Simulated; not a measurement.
# GeAg2S4Ba, r2SCANh: a self-consistent calculation at fixed positions

Program: an electronic-structure code (development build), plane waves with its own PAW datasets. The cell matches entry 7209358 of the Crystallography Open Database, at 1.025 times its volume per atom.

## Input

Lengths are in Å, energies in eV and positions fractional. Keys for the starting density, mixing and convergence are left out.

```yaml
crystal:
  lattice:
    - [-3.442348, 3.442348, 4.041784]
    - [3.442348, -3.442348, 4.041784]
    - [3.442348, 3.442348, -4.041784]
  atoms:
    - { symbol: Ge, position: [0.5, 0.5, 0.0] }
    - { symbol: Ag, position: [0.75, 0.25, 0.5] }
    - { symbol: Ag, position: [0.25, 0.75, 0.5] }
    - { symbol: S, position: [0.5323, 0.5323, 0.3766] }
    - { symbol: S, position: [0.4677, 0.8443, 0.0] }
    - { symbol: S, position: [0.1557, 0.1557, 0.6234] }
    - { symbol: S, position: [0.8443, 0.4677, 0.0] }
    - { symbol: Ba, position: [0.0, 0.0, 0.0] }
kpoints:
  mp_grid: { grid: [2, 2, 3], shift: [0, 0, 0] }
magnetization:
  spin_polarized: false
scf:
  occupations: { method: methfessel_paxton, width: 0.0259 }
hamiltonian:
  pseudopotentials: { kind: paw }
  xc: r2scanh
basis:
  ecutwfc: 500
```

## Result

The hybrid ran on the mesh above. Its free energy and density were then corrected to a 4×4×4 mesh, by adding the change that an r2SCAN run showed between the two meshes.

- Free energy: -29104.9756 eV per cell, -3638.1220 eV per atom (its zero depends on the PAW datasets)
- Valence electrons: 86
- k-points at the start of the run: 6
- Spin: not polarised

Electrons near each atom are the smooth valence density's integral over a sphere (radii in Å: Ge 1.40, Ag 1.40, S 1.32, Ba 1.40). The spheres may overlap, only waves up to 11 Å⁻¹ are summed, and the values aren't ionic charges.

| Atom | Electrons |
|---|---|
| Ge 1 | 13.34 |
| Ag 2 | 17.97 |
| Ag 3 | 17.97 |
| S 4 | 5.40 |
| S 5 | 5.40 |
| S 6 | 5.40 |
| S 7 | 5.40 |
| Ba 8 | 7.30 |

Long-wave Fourier components of the smooth valence density, as its integral over the cell times exp(-iG·r), in electrons:

| h k l | d, Å | Re | Im |
|---|---|---|---|
| 0 1 0 | 5.241 | -9.29 | 0.00 |
| 0 1 -1 | 5.241 | -9.29 | 0.00 |
| 1 0 0 | 5.241 | -9.29 | 0.00 |
| 1 0 -1 | 5.241 | -9.29 | 0.00 |
| 0 0 1 | 4.868 | -11.6 | 0.00 |
| 1 -1 0 | 4.868 | -11.6 | 0.00 |
| 1 1 -1 | 4.042 | -19.6 | 0.00 |
| 1 -1 1 | 3.442 | 32.9 | 0.00 |
| 1 -1 -1 | 3.442 | 32.9 | 0.00 |
| 0 2 -1 | 3.110 | 38.7 | 8.93 |
| 1 1 0 | 3.110 | 38.7 | -8.93 |
| 1 1 -2 | 3.110 | 38.7 | -8.93 |
| 2 0 -1 | 3.110 | 38.7 | 8.93 |
| 0 1 1 | 2.877 | -4.70 | 5.40 |

This state isn't known to be the ground state.
